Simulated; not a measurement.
# Ti2O4, r2SCAN: a self-consistent calculation at fixed positions

Program: an electronic-structure code (development build), plane waves with its own PAW datasets. The cell is strained, with displaced atoms. It was generated, and needn't be a real material.

## Input

Lengths are in Å, energies in eV and positions fractional. Keys for the starting density, mixing and convergence are left out.

```yaml
crystal:
  lattice:
    - [-1.88905557, 1.8478445, 4.68664814]
    - [1.87174272, -1.89695784, 4.69928808]
    - [1.8867691, 1.89467137, -4.70616953]
  atoms:
    - { symbol: Ti, position: [0.9953533, 0.00198246, 7.173e-05], spin: 1.0 }
    - { symbol: Ti, position: [0.74924523, 0.24994161, 0.49887937], spin: 1.0 }
    - { symbol: O, position: [0.16951726, 0.18318798, 0.99811438], spin: 0.0 }
    - { symbol: O, position: [0.92912921, 0.42875802, 0.50353046], spin: 0.0 }
    - { symbol: O, position: [0.57475436, 0.06753289, 0.49635608], spin: 0.0 }
    - { symbol: O, position: [0.83017053, 0.81798667, 0.00036828], spin: 0.0 }
kpoints:
  mp_grid: { grid: [5, 5, 7], shift: [0.0, 0.5, 0.0] }
magnetization:
  spin_polarized: true
scf:
  occupations: { method: fermi_dirac }
hamiltonian:
  pseudopotentials: { kind: paw }
  xc: r2scan
basis:
  ecutwfc: 500
```

## Result

- Free energy: -7286.9398 eV per cell, -1214.4900 eV per atom (its zero depends on the PAW datasets)
- Energy extrapolated to zero smearing: -7286.9398 eV per cell
- Valence electrons: 48
- k-points at the start of the run: 88
- Spin: collinear, with every site's spin moment under 0.01 μB

Electrons near each atom are the smooth valence density's integral over a sphere (radii in Å: Ti 1.40, O 0.95). The spheres may overlap, only waves up to 11 Å⁻¹ are summed, and the values aren't ionic charges.

| Atom | Electrons |
|---|---|
| Ti 1 | 13.32 |
| Ti 2 | 13.29 |
| O 3 | 5.97 |
| O 4 | 5.99 |
| O 5 | 5.98 |
| O 6 | 6.00 |

Long-wave Fourier components of the smooth valence density, as its integral over the cell times exp(-iG·r), in electrons:

| h k l | d, Å | Re | Im |
|---|---|---|---|
| 1 1 -1 | 4.693 | 0.05 | 0.21 |
| 1 0 -1 | 3.494 | 12.6 | -12.3 |
| 0 1 -1 | 3.489 | 11.9 | 12.2 |
| 0 1 0 | 3.485 | 12.0 | -12.2 |
| 1 0 0 | 3.464 | 12.7 | 12.5 |
| 1 -1 0 | 2.654 | -0.03 | 0.48 |
| 0 0 1 | 2.650 | 0.00 | -0.03 |
| 1 2 -2 | 2.413 | -1.73 | 1.82 |
| 2 1 -2 | 2.409 | -1.81 | -1.33 |
| 1 2 -1 | 2.400 | -1.51 | -1.50 |
| 2 1 -1 | 2.388 | -1.61 | 1.97 |
| 2 2 -2 | 2.346 | 7.43 | 0.21 |
| 1 1 -2 | 2.318 | 2.57 | 0.11 |
| 0 2 -1 | 2.315 | 1.89 | -0.22 |

This state isn't known to be the ground state.
